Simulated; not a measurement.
# Lu4N4, a composed functional: a self-consistent calculation at fixed positions

Program: an electronic-structure code (development build), plane waves with its own PAW datasets. The cell is a slab in vacuum. It was generated, and needn't be a real material.

## Input

Lengths are in Å, energies in eV and positions fractional. Keys for the starting density, mixing and convergence are left out.

```yaml
crystal:
  lattice:
    - [3.384235, 0.0, 0.0]
    - [-1.698662, -2.930136, 0.0]
    - [0.0, 0.0, 23.034513]
  atoms:
    - { symbol: Lu, position: [0.202726, 0.691373, 0.093154] }
    - { symbol: Lu, position: [0.524215, 0.372398, 0.204718] }
    - { symbol: Lu, position: [0.911622, 0.087771, 0.328962] }
    - { symbol: Lu, position: [0.296071, 0.79637, 0.45646] }
    - { symbol: "N", position: [0.528419, 0.400162, 0.028933] }
    - { symbol: "N", position: [0.955445, 0.073122, 0.151434] }
    - { symbol: "N", position: [0.276413, 0.756753, 0.26311] }
    - { symbol: "N", position: [0.570107, 0.363064, 0.390478] }
kpoints:
  mp_grid: { grid: [6, 6, 1], shift: [0.5, 0.5, 0.0] }
magnetization:
  spin_polarized: false
scf:
  occupations: { method: fermi_dirac }
  lower_state_search: "off"
hamiltonian:
  pseudopotentials: { kind: paw }
  xc: { exchange: { b88: 0.83, pbe: 0.17 }, correlation: lyp }
basis:
  ecutwfc: 420
```

## Result

- Free energy: -60548.4416 eV per cell, -7568.5552 eV per atom (its zero depends on the PAW datasets)
- Energy extrapolated to zero smearing: -60548.3471 eV per cell
- Valence electrons: 120
- k-points at the start of the run: 18
- Spin: not polarised

Electrons near each atom are the smooth valence density's integral over a sphere (radii in Å: Lu 1.40, N 1.02). The spheres may overlap, only waves up to 11 Å⁻¹ are summed, and the values aren't ionic charges.

| Atom | Electrons |
|---|---|
| Lu 1 | 23.08 |
| Lu 2 | 23.32 |
| Lu 3 | 23.01 |
| Lu 4 | 22.90 |
| N 5 | 4.41 |
| N 6 | 5.01 |
| N 7 | 4.88 |
| N 8 | 4.85 |

Long-wave Fourier components of the smooth valence density, as its integral over the cell times exp(-iG·r), in electrons:

| h k l | d, Å | Re | Im |
|---|---|---|---|
| 0 0 1 | 23.035 | -4.45 | -79.0 |
| 0 0 2 | 11.517 | -4.46 | -3.14 |
| 0 0 3 | 7.678 | -11.5 | -25.9 |
| 0 0 4 | 5.759 | -4.97 | 3.83 |
| 0 0 5 | 4.607 | -11.3 | -13.1 |
| 0 0 6 | 3.839 | 1.67 | 7.70 |
| 0 0 7 | 3.291 | -20.5 | -24.6 |
| 1 -1 0 | 2.933 | -14.0 | -0.42 |
| 0 1 0 | 2.930 | -0.23 | 8.23 |
| 1 0 0 | 2.928 | -5.80 | -21.3 |
| 1 -1 1 | 2.910 | 5.03 | -10.4 |
| 1 -1 -1 | 2.910 | 4.10 | -6.62 |
| 0 1 1 | 2.907 | -25.2 | -2.71 |
| 0 1 -1 | 2.907 | -12.8 | -2.54 |

This state isn't known to be the ground state.
